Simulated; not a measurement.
# F6Ru2, r2SCAN with spin-orbit coupling: a self-consistent calculation at fixed positions

Program: an electronic-structure code (development build), plane waves with its own PAW datasets. The cell is a known structure type with other elements put in, then strained and with its atoms displaced. It was generated, and needn't be a real material.

## Input

Lengths are in Å, energies in eV and positions fractional. Keys for the starting density, mixing and convergence are left out.

```yaml
crystal:
  lattice:
    - [2.29825, -1.60434, -4.169316]
    - [-0.047748, 2.849986, -4.23236]
    - [3.155989, 1.524116, 4.177912]
  atoms:
    - { symbol: F, position: [0.937473, 0.570391, 0.750627] }
    - { symbol: F, position: [0.256824, 0.925546, 0.771426] }
    - { symbol: F, position: [0.551014, 0.241923, 0.735035] }
    - { symbol: F, position: [0.076476, 0.460637, 0.259698] }
    - { symbol: F, position: [0.778031, 0.062979, 0.247981] }
    - { symbol: F, position: [0.390004, 0.764862, 0.260392] }
    - { symbol: Ru, position: [0.99376, 0.014093, 0.996901] }
    - { symbol: Ru, position: [0.523027, 0.479109, 0.520603] }
kpoints:
  mp_grid: { grid: [4, 4, 4], shift: [0.0, 0.0, 0.0] }
magnetization:
  noncollinear: true
  spin_orbit: true
scf:
  occupations: { method: fermi_dirac }
hamiltonian:
  pseudopotentials: { kind: paw_fr }
  xc: r2scan
basis:
  ecutwfc: 500
```

## Result

- Free energy: -16622.9331 eV per cell, -2077.8666 eV per atom (its zero depends on the PAW datasets)
- Energy extrapolated to zero smearing: -16622.7942 eV per cell
- Valence electrons: 74
- k-points at the start of the run: 36
- Spin: spinor wavefunctions, with every site's spin moment under 0.01 μB

Electrons near each atom are the smooth valence density's integral over a sphere (radii in Å: F 0.96, Ru 1.40). The spheres may overlap, only waves up to 11 Å⁻¹ are summed, and the values aren't ionic charges.

| Atom | Electrons |
|---|---|
| F 1 | 6.70 |
| F 2 | 6.73 |
| F 3 | 6.71 |
| F 4 | 6.68 |
| F 5 | 6.73 |
| F 6 | 6.69 |
| Ru 7 | 15.03 |
| Ru 8 | 14.95 |

Long-wave Fourier components of the smooth valence density, as its integral over the cell times exp(-iG·r), in electrons:

| h k l | d, Å | Re | Im |
|---|---|---|---|
| 0 0 1 | 4.572 | -0.34 | 1.71 |
| 1 1 -1 | 4.194 | -0.46 | -0.35 |
| 0 1 0 | 4.157 | 0.55 | -1.03 |
| 1 0 0 | 4.154 | 1.49 | -0.44 |
| 0 1 -1 | 3.751 | 19.9 | 2.37 |
| 1 1 0 | 3.684 | 20.7 | 1.37 |
| 1 0 -1 | 3.633 | 21.2 | 1.66 |
| 1 1 -2 | 2.714 | 15.3 | -0.49 |
| 1 0 1 | 2.713 | 18.3 | -4.06 |
| 0 1 1 | 2.669 | 20.3 | -0.14 |
| 1 2 -1 | 2.551 | 3.76 | 0.64 |
| 1 -1 0 | 2.516 | 0.04 | -2.12 |
| 2 1 -1 | 2.512 | 0.76 | -0.69 |
| 0 1 -2 | 2.357 | 2.18 | -5.35 |

A later search on this cell and these settings reached a state 46 meV per atom lower, so the state above isn't the ground state.
